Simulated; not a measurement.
# SnHgK2Se4, r2SCAN: a self-consistent calculation at fixed positions

Program: an electronic-structure code (development build), plane waves with its own PAW datasets. The cell is strained, with displaced atoms. It was generated, and needn't be a real material.

## Input

Lengths are in Å, energies in eV and positions fractional. Keys for the starting density, mixing and convergence are left out.

```yaml
crystal:
  lattice:
    - [-4.134432, 3.986147, 3.405846]
    - [4.126179, -3.966129, 3.373025]
    - [3.975546, 3.807243, -3.382606]
  atoms:
    - { symbol: Sn, position: [0.506397, 0.512889, 0.010772] }
    - { symbol: Hg, position: [0.000642, 0.986538, 0.993537] }
    - { symbol: K, position: [0.493495, 0.005877, 0.507948] }
    - { symbol: K, position: [0.006518, 0.509738, 0.505335] }
    - { symbol: Se, position: [0.568681, 0.558555, 0.656347] }
    - { symbol: Se, position: [0.430405, 0.084773, 0.998091] }
    - { symbol: Se, position: [0.902927, 0.905813, 0.344262] }
    - { symbol: Se, position: [0.110338, 0.442925, 0.001828] }
kpoints:
  mp_grid: { grid: [4, 4, 3], shift: [0.5, 0.5, 0.0] }
magnetization:
  spin_polarized: false
scf:
  occupations: { method: cold, width: 0.0631 }
  lower_state_search: "off"
hamiltonian:
  pseudopotentials: { kind: paw }
  xc: r2scan
basis:
  ecutwfc: 500
```

## Result

- Free energy: -44870.4411 eV per cell, -5608.8051 eV per atom (its zero depends on the PAW datasets)
- Energy extrapolated to zero smearing: -44870.4411 eV per cell
- Valence electrons: 116
- k-points at the start of the run: 24
- Spin: not polarised

Electrons near each atom are the smooth valence density's integral over a sphere (radii in Å: Sn 1.40, Hg 1.40, K 1.40, Se 1.40). The spheres may overlap, only waves up to 11 Å⁻¹ are summed, and the values aren't ionic charges.

| Atom | Electrons |
|---|---|
| Sn 1 | 12.42 |
| Hg 2 | 18.66 |
| K 3 | 7.83 |
| K 4 | 7.83 |
| Se 5 | 15.13 |
| Se 6 | 15.08 |
| Se 7 | 15.16 |
| Se 8 | 15.13 |

Long-wave Fourier components of the smooth valence density, as its integral over the cell times exp(-iG·r), in electrons:

| h k l | d, Å | Re | Im |
|---|---|---|---|
| 1 -1 0 | 5.729 | 27.5 | -1.81 |
| 0 0 1 | 5.504 | 26.6 | 0.57 |
| 1 0 -1 | 5.203 | 2.59 | -2.60 |
| 0 1 0 | 5.192 | 3.14 | 3.31 |
| 1 0 0 | 5.128 | 2.48 | -1.20 |
| 0 1 -1 | 5.099 | 3.01 | 1.62 |
| 1 -1 -1 | 4.048 | 8.43 | 1.13 |
| 1 -1 1 | 3.894 | 10.6 | -0.02 |
| 1 1 -1 | 3.389 | -12.4 | 0.24 |
| 2 -1 -1 | 3.222 | 7.87 | 28.7 |
| 1 -2 0 | 3.209 | 4.27 | -35.8 |
| 2 -1 0 | 3.164 | 7.53 | 33.8 |
| 1 -2 1 | 3.147 | 3.90 | -36.0 |
| 0 1 1 | 3.135 | 6.19 | -28.8 |

This state isn't known to be the ground state.
